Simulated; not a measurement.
# Ba2As4, PBE: a self-consistent calculation at fixed positions

Program: an electronic-structure code (development build), plane waves with its own PAW datasets. The cell is a slab in vacuum. It was generated, and needn't be a real material.

## Input

Lengths are in Å, energies in eV and positions fractional. Keys for the starting density, mixing and convergence are left out.

```yaml
crystal:
  lattice:
    - [8.826477, 0.0, 0.0]
    - [-0.004395, -4.054544, 0.0]
    - [0.0, 0.0, 13.002857]
  atoms:
    - { symbol: Ba, position: [0.209665, 0.274065, 0.267469] }
    - { symbol: Ba, position: [0.608251, 0.767636, 0.319983] }
    - { symbol: As, position: [0.002964, 0.269559, 0.045212] }
    - { symbol: As, position: [0.90677, 0.754586, 0.174463] }
    - { symbol: As, position: [0.581358, 0.270067, 0.128259] }
    - { symbol: As, position: [0.34219, 0.718646, 0.095826] }
kpoints:
  mp_grid: { grid: [2, 5, 1], shift: [0.5, 0.0, 0.0] }
magnetization:
  spin_polarized: false
scf:
  occupations: { method: fermi_dirac }
  lower_state_search: "off"
hamiltonian:
  pseudopotentials: { kind: paw }
  xc: pbe
basis:
  ecutwfc: 420
```

## Result

- Free energy: -31323.2260 eV per cell, -5220.5377 eV per atom (its zero depends on the PAW datasets)
- Energy extrapolated to zero smearing: -31323.1453 eV per cell
- Valence electrons: 80
- k-points at the start of the run: 5
- Spin: not polarised

Electrons near each atom are the smooth valence density's integral over a sphere (radii in Å: Ba 1.40, As 1.40). The spheres may overlap, only waves up to 11 Å⁻¹ are summed, and the values aren't ionic charges.

| Atom | Electrons |
|---|---|
| Ba 1 | 7.40 |
| Ba 2 | 7.39 |
| As 3 | 13.62 |
| As 4 | 13.77 |
| As 5 | 13.70 |
| As 6 | 13.69 |

Long-wave Fourier components of the smooth valence density, as its integral over the cell times exp(-iG·r), in electrons:

| h k l | d, Å | Re | Im |
|---|---|---|---|
| 0 0 1 | 13.003 | 38.3 | -53.6 |
| 1 0 0 | 8.826 | 1.26 | -0.29 |
| 1 0 1 | 7.303 | 8.19 | -0.33 |
| 1 0 -1 | 7.303 | 4.39 | -5.37 |
| 0 0 2 | 6.501 | -4.70 | -37.3 |
| 1 0 2 | 5.235 | 4.15 | -6.33 |
| 1 0 -2 | 5.235 | 4.14 | -3.40 |
| 2 0 0 | 4.413 | 14.6 | 3.18 |
| 0 0 3 | 4.334 | -8.78 | -19.9 |
| 2 0 1 | 4.179 | 14.8 | 3.46 |
| 2 0 -1 | 4.179 | 12.8 | 14.7 |
| 0 1 0 | 4.054 | -5.10 | 0.02 |
| 1 0 3 | 3.890 | 0.73 | -1.09 |
| 1 0 -3 | 3.890 | 6.61 | -12.5 |

This state isn't known to be the ground state.
